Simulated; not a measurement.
# P2Cu3K3, B3LYP: a self-consistent calculation at fixed positions

Program: an electronic-structure code (development build), plane waves with its own PAW datasets. The cell is strained, with displaced atoms. It was generated, and needn't be a real material.

## Input

Lengths are in Å, energies in eV and positions fractional. Keys for the starting density, mixing and convergence are left out.

```yaml
crystal:
  lattice:
    - [2.837985, 4.856736, -0.122234]
    - [-2.810369, 4.840793, 0.007795]
    - [-0.160224, -3.309247, 6.928563]
  atoms:
    - { symbol: P, position: [0.736985, 0.735356, 0.224285] }
    - { symbol: P, position: [0.250125, 0.283443, 0.766026] }
    - { symbol: Cu, position: [0.509549, 0.475066, 0.00055] }
    - { symbol: Cu, position: [0.01597, 0.497174, 0.987399] }
    - { symbol: Cu, position: [0.49757, 0.987023, 0.984423] }
    - { symbol: K, position: [0.488845, 0.524536, 0.51274] }
    - { symbol: K, position: [0.097893, 0.077602, 0.27269] }
    - { symbol: K, position: [0.898955, 0.908804, 0.712595] }
kpoints:
  mp_grid: { grid: [2, 2, 2], shift: [0, 0, 0] }
magnetization:
  spin_polarized: false
scf:
  occupations: { method: gaussian, width: 0.028 }
hamiltonian:
  pseudopotentials: { kind: paw }
  xc: b3lyp
basis:
  ecutwfc: 420
```

## Result

The hybrid ran on the mesh above. Its free energy and density were then corrected to a 4×4×3 mesh, by adding the change that a BLYP run showed between the two meshes.

- Free energy: -26051.6568 eV per cell, -3256.4571 eV per atom (its zero depends on the PAW datasets)
- Valence electrons: 94
- k-points at the start of the run: 8
- Spin: not polarised

Electrons near each atom are the smooth valence density's integral over a sphere (radii in Å: P 1.39, Cu 1.40, K 1.40). The spheres may overlap, only waves up to 11 Å⁻¹ are summed, and the values aren't ionic charges.

| Atom | Electrons |
|---|---|
| P 1 | 4.63 |
| P 2 | 4.83 |
| Cu 3 | 18.82 |
| Cu 4 | 18.59 |
| Cu 5 | 18.59 |
| K 6 | 7.84 |
| K 7 | 7.85 |
| K 8 | 7.85 |

Long-wave Fourier components of the smooth valence density, as its integral over the cell times exp(-iG·r), in electrons:

| h k l | d, Å | Re | Im |
|---|---|---|---|
| 0 0 1 | 6.884 | 44.3 | 3.62 |
| 0 1 0 | 4.767 | -12.8 | 0.05 |
| 1 1 -1 | 4.744 | -11.9 | 4.52 |
| 1 0 0 | 4.704 | -12.9 | -1.31 |
| 1 0 -1 | 4.507 | -11.6 | 0.07 |
| 0 1 -1 | 4.357 | -12.1 | -1.80 |
| 1 1 0 | 4.350 | -11.3 | 1.22 |
| 0 1 1 | 3.591 | -12.7 | -3.29 |
| 1 1 -2 | 3.575 | -12.6 | 7.29 |
| 1 0 1 | 3.464 | -13.2 | -1.28 |
| 0 0 2 | 3.442 | 36.1 | 3.20 |
| 1 0 -2 | 3.236 | -31.8 | -0.72 |
| 1 1 1 | 3.109 | -31.0 | -1.61 |
| 0 1 -2 | 3.108 | -30.4 | -1.47 |

This state isn't known to be the ground state.
